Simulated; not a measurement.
# NiPt3, a composed functional: a self-consistent calculation at fixed positions

Program: an electronic-structure code (development build), plane waves with its own PAW datasets. The cell is a known structure type with other elements put in, at an estimated volume. It was generated, and needn't be a real material.

## Input

Lengths are in Å, energies in eV and positions fractional. Keys for the starting density, mixing and convergence are left out.

```yaml
crystal:
  lattice:
    - [3.817292, 0.0, 0.0]
    - [0.0, 3.817292, 0.0]
    - [0.0, 0.0, 3.817292]
  atoms:
    - { symbol: Ni, position: [0.0, 0.0, 0.0] }
    - { symbol: Pt, position: [0.0, 0.5, 0.5] }
    - { symbol: Pt, position: [0.5, 0.0, 0.5] }
    - { symbol: Pt, position: [0.5, 0.5, 0.0] }
kpoints:
  mp_grid: { grid: [5, 5, 5], shift: [0.0, 0.0, 0.0] }
magnetization:
  spin_polarized: false
scf:
  occupations: { method: fermi_dirac }
  lower_state_search: "off"
hamiltonian:
  pseudopotentials: { kind: paw }
  xc: { exchange: { pbe: 0.48, rpw86: 0.52 }, correlation: pbesol }
basis:
  ecutwfc: 420
```

## Result

- Free energy: -43596.3475 eV per cell, -10899.0869 eV per atom (its zero depends on the PAW datasets)
- Energy extrapolated to zero smearing: -43596.2233 eV per cell
- Valence electrons: 72
- k-points at the start of the run: 10
- Spin: not polarised

Electrons near each atom are the smooth valence density's integral over a sphere (radii in Å: Ni 1.38, Pt 1.40). The spheres may overlap, only waves up to 11 Å⁻¹ are summed, and the values aren't ionic charges.

| Atom | Electrons |
|---|---|
| Ni 1 | 17.75 |
| Pt 2 | 17.24 |
| Pt 3 | 17.24 |
| Pt 4 | 17.24 |

Long-wave Fourier components of the smooth valence density, as its integral over the cell times exp(-iG·r), in electrons:

| h k l | d, Å | Re | Im |
|---|---|---|---|
| 0 0 1 | 3.817 | 2.01 | 0.00 |
| 0 1 0 | 3.817 | 2.01 | 0.00 |
| 1 0 0 | 3.817 | 2.01 | 0.00 |
| 0 1 1 | 2.699 | 3.15 | 0.00 |
| 0 1 -1 | 2.699 | 3.15 | 0.00 |
| 1 0 1 | 2.699 | 3.15 | 0.00 |
| 1 0 -1 | 2.699 | 3.15 | 0.00 |
| 1 1 0 | 2.699 | 3.15 | 0.00 |
| 1 -1 0 | 2.699 | 3.15 | 0.00 |
| 1 1 1 | 2.204 | 33.7 | 0.00 |
| 1 1 -1 | 2.204 | 33.7 | 0.00 |
| 1 -1 1 | 2.204 | 33.7 | 0.00 |
| 1 -1 -1 | 2.204 | 33.7 | 0.00 |
| 0 0 2 | 1.909 | 27.6 | 0.00 |

This state isn't known to be the ground state.
